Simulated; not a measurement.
# Gd2Mn2Si2, PBE +U: a self-consistent calculation at fixed positions

Program: an electronic-structure code (development build), plane waves with its own PAW datasets. The cell is strained, with displaced atoms. It was generated, and needn't be a real material.

## Input

Lengths are in Å, energies in eV and positions fractional. Keys for the starting density, mixing and convergence are left out.

```yaml
crystal:
  lattice:
    - [3.95807, -0.0423, -0.055797]
    - [-0.0423, 3.956991, 0.028872]
    - [-0.099478, 0.051475, 7.185097]
  atoms:
    - { symbol: Gd, position: [0.234933, 0.237155, 0.658203], spin: 7.0 }
    - { symbol: Gd, position: [0.752231, 0.738412, 0.338529], spin: 7.0 }
    - { symbol: Mn, position: [0.752384, 0.251121, 0.003951], spin: 4.5 }
    - { symbol: Mn, position: [0.249784, 0.7591, 0.99536], spin: 4.5 }
    - { symbol: Si, position: [0.234893, 0.253863, 0.216559] }
    - { symbol: Si, position: [0.738152, 0.735701, 0.775612] }
kpoints:
  mp_grid: { grid: [5, 5, 3], shift: [0.5, 0.0, 0.0] }
magnetization:
  spin_polarized: true
scf:
  occupations: { method: cold, width: 0.1593 }
hamiltonian:
  pseudopotentials: { kind: paw }
  xc: pbe
  hubbard:
    projectors: all-electron-ortho-atomic
    sites:
      - { species: Gd, l: f, u_eff: 6.05 }
      - { species: Mn, l: d, u_eff: 2.3 }
basis:
  ecutwfc: 420
```

## Result

- Free energy: -27733.7759 eV per cell, -4622.2960 eV per atom (its zero depends on the PAW datasets)
- Energy extrapolated to zero smearing: -27733.7750 eV per cell
- Valence electrons: 74
- k-points at the start of the run: 38
- Spin: collinear
- Total spin moment of the cell: about 15.6 μB

Electrons near each atom are the smooth valence density's integral over a sphere (radii in Å: Gd 1.40, Mn 1.40, Si 1.40). The spheres may overlap, only waves up to 11 Å⁻¹ are summed, and the values aren't ionic charges. The spin moments are the program's own, from other spheres that don't overlap.

| Atom | Electrons | Spin moment, μB |
|---|---|---|
| Gd 1 | 15.81 | 7.24 |
| Gd 2 | 15.81 | 7.24 |
| Mn 3 | 14.47 | 3.60 |
| Mn 4 | 14.48 | -3.61 |
| Si 5 | 3.64 | -0.04 |
| Si 6 | 3.60 | -0.04 |

Long-wave Fourier components of the smooth valence density, as its integral over the cell times exp(-iG·r), in electrons:

| h k l | d, Å | Re | Im |
|---|---|---|---|
| 0 0 1 | 7.182 | 11.8 | -0.08 |
| 1 0 0 | 3.956 | 1.62 | 0.05 |
| 0 1 0 | 3.956 | 0.47 | -0.03 |
| 0 0 2 | 3.591 | 9.35 | -0.28 |
| 1 0 -1 | 3.507 | -17.7 | -0.44 |
| 0 1 1 | 3.486 | 16.4 | 1.56 |
| 0 1 -1 | 3.445 | -15.3 | -1.29 |
| 1 0 1 | 3.425 | 16.5 | 0.56 |
| 1 -1 0 | 2.827 | 1.52 | -1.11 |
| 1 1 0 | 2.768 | -1.11 | -3.22 |
| 1 0 -2 | 2.696 | 16.2 | 0.38 |
| 0 1 2 | 2.678 | -17.9 | -1.69 |
| 1 -1 -1 | 2.658 | -28.1 | -0.02 |
| 0 1 -2 | 2.641 | 18.7 | 0.87 |

This state isn't known to be the ground state.
